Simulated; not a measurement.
# As4Ta2, a composed functional: a self-consistent calculation at fixed positions

Program: an electronic-structure code (development build), plane waves with its own PAW datasets. The cell is a known structure type with other elements put in, at an estimated volume. It was generated, and needn't be a real material.

## Input

Lengths are in Å, energies in eV and positions fractional. Keys for the starting density, mixing and convergence are left out.

```yaml
crystal:
  lattice:
    - [0.0, 3.346857, 0.0]
    - [4.489944, -1.673429, 0.0]
    - [-0.621894, 1.673429, -6.873935]
  atoms:
    - { symbol: As, position: [0.138, 0.2519, 0.9759] }
    - { symbol: As, position: [0.862, 0.7481, 0.0241] }
    - { symbol: As, position: [0.5988, 0.8008, 0.6032] }
    - { symbol: As, position: [0.4012, 0.1992, 0.3968] }
    - { symbol: Ta, position: [0.8418, 0.3901, 0.7065] }
    - { symbol: Ta, position: [0.1582, 0.6099, 0.2935] }
kpoints:
  mp_grid: { grid: [6, 4, 3], shift: [0.0, 0.0, 0.0] }
magnetization:
  spin_polarized: false
scf:
  occupations: { method: fermi_dirac }
  lower_state_search: "off"
hamiltonian:
  pseudopotentials: { kind: paw }
  xc: { exchange: rpbe, correlation: lda }
basis:
  ecutwfc: 420
```

## Result

- Free energy: -39655.2069 eV per cell, -6609.2012 eV per atom (its zero depends on the PAW datasets)
- Energy extrapolated to zero smearing: -39655.1924 eV per cell
- Valence electrons: 86
- k-points at the start of the run: 38
- Spin: not polarised

Electrons near each atom are the smooth valence density's integral over a sphere (radii in Å: As 1.40, Ta 1.40). The spheres may overlap, only waves up to 11 Å⁻¹ are summed, and the values aren't ionic charges.

| Atom | Electrons |
|---|---|
| As 1 | 14.50 |
| As 2 | 14.50 |
| As 3 | 14.40 |
| As 4 | 14.40 |
| Ta 5 | 11.40 |
| Ta 6 | 11.40 |

Long-wave Fourier components of the smooth valence density, as its integral over the cell times exp(-iG·r), in electrons:

| h k l | d, Å | Re | Im |
|---|---|---|---|
| 0 0 1 | 6.874 | -0.81 | 0.00 |
| 0 1 0 | 4.472 | -7.00 | 0.00 |
| 0 1 -1 | 3.913 | -3.15 | 0.00 |
| 0 1 1 | 3.603 | -2.28 | 0.00 |
| 0 0 2 | 3.437 | 13.8 | 0.00 |
| 1 0 0 | 3.077 | 3.97 | 0.00 |
| 1 -1 1 | 3.077 | 3.97 | 0.00 |
| 1 0 1 | 3.035 | 8.59 | 0.00 |
| 1 -1 0 | 3.035 | 8.59 | 0.00 |
| 0 1 -2 | 2.852 | -10.1 | 0.00 |
| 1 0 -1 | 2.626 | 35.4 | 0.00 |
| 1 -1 2 | 2.626 | 35.4 | 0.00 |
| 0 1 2 | 2.614 | 27.2 | 0.00 |
| 1 0 2 | 2.550 | 20.9 | 0.00 |

This state isn't known to be the ground state.
